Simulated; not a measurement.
# O6Cr2, a composed functional +U: a self-consistent calculation at fixed positions

Program: an electronic-structure code (development build), plane waves with its own PAW datasets. The cell is strained, with displaced atoms. It was generated, and needn't be a real material.

## Input

Lengths are in Å, energies in eV and positions fractional. Keys for the starting density, mixing and convergence are left out.

```yaml
crystal:
  lattice:
    - [2.3004021, 4.19694894, -0.01240357]
    - [2.43347057, -4.27142187, 0.05668353]
    - [-0.05310081, 0.04636756, -5.64793632]
  atoms:
    - { symbol: O, position: [0.13547317, 0.45798327, 0.75047202] }
    - { symbol: O, position: [0.45690869, 0.1463367, 0.2476774] }
    - { symbol: Cr, position: [0.90354314, 0.105008, 0.75158825], spin: 3.0 }
    - { symbol: Cr, position: [0.10716087, 0.90802979, 0.2510039], spin: 3.0 }
    - { symbol: O, position: [0.8818248, 0.8829601, 0.9978538] }
    - { symbol: O, position: [0.88328711, 0.88195514, 0.48995972] }
    - { symbol: O, position: [0.65105701, 0.20966993, 0.75632302] }
    - { symbol: O, position: [0.213983, 0.66400294, 0.25322826] }
kpoints:
  mp_grid: { grid: [5, 4, 3], shift: [0.0, 0.0, 0.0] }
magnetization:
  spin_polarized: true
scf:
  occupations: { method: methfessel_paxton, width: 0.0233 }
hamiltonian:
  pseudopotentials: { kind: paw }
  xc: { exchange: b88, correlation: none }
  hubbard: { projectors: atomic, sites: [{ species: Cr, l: d, u_eff: 1.35 }] }
basis:
  ecutwfc: 420
```

## Result

- Free energy: -10068.2352 eV per cell, -1258.5294 eV per atom (its zero depends on the PAW datasets)
- Energy extrapolated to zero smearing: -10068.2352 eV per cell
- Valence electrons: 64
- k-points at the start of the run: 31
- Spin: collinear, with every site's spin moment under 0.01 μB

Electrons near each atom are the smooth valence density's integral over a sphere (radii in Å: O 0.95, Cr 1.40). The spheres may overlap, only waves up to 11 Å⁻¹ are summed, and the values aren't ionic charges.

| Atom | Electrons |
|---|---|
| O 1 | 5.82 |
| O 2 | 5.91 |
| Cr 3 | 17.07 |
| Cr 4 | 17.69 |
| O 5 | 5.74 |
| O 6 | 5.78 |
| O 7 | 5.74 |
| O 8 | 5.76 |

Long-wave Fourier components of the smooth valence density, as its integral over the cell times exp(-iG·r), in electrons:

| h k l | d, Å | Re | Im |
|---|---|---|---|
| 0 0 1 | 5.647 | 0.27 | -0.31 |
| 1 -1 0 | 4.232 | 3.15 | -0.39 |
| 0 1 0 | 4.186 | 22.0 | 0.30 |
| 1 0 0 | 4.076 | 21.3 | 0.31 |
| 1 -1 1 | 3.413 | -24.3 | -0.51 |
| 0 1 -1 | 3.402 | -17.5 | 4.02 |
| 1 -1 -1 | 3.361 | 23.9 | 0.68 |
| 0 1 1 | 3.325 | 17.7 | -4.82 |
| 1 0 -1 | 3.318 | 17.3 | -3.66 |
| 1 0 1 | 3.292 | -17.7 | 4.33 |
| 0 0 2 | 2.823 | -26.0 | 1.38 |
| 1 -2 0 | 2.457 | 6.61 | -13.5 |
| 2 -1 0 | 2.391 | 5.56 | 13.7 |
| 0 1 -2 | 2.367 | -4.59 | 9.21 |

This state isn't known to be the ground state.
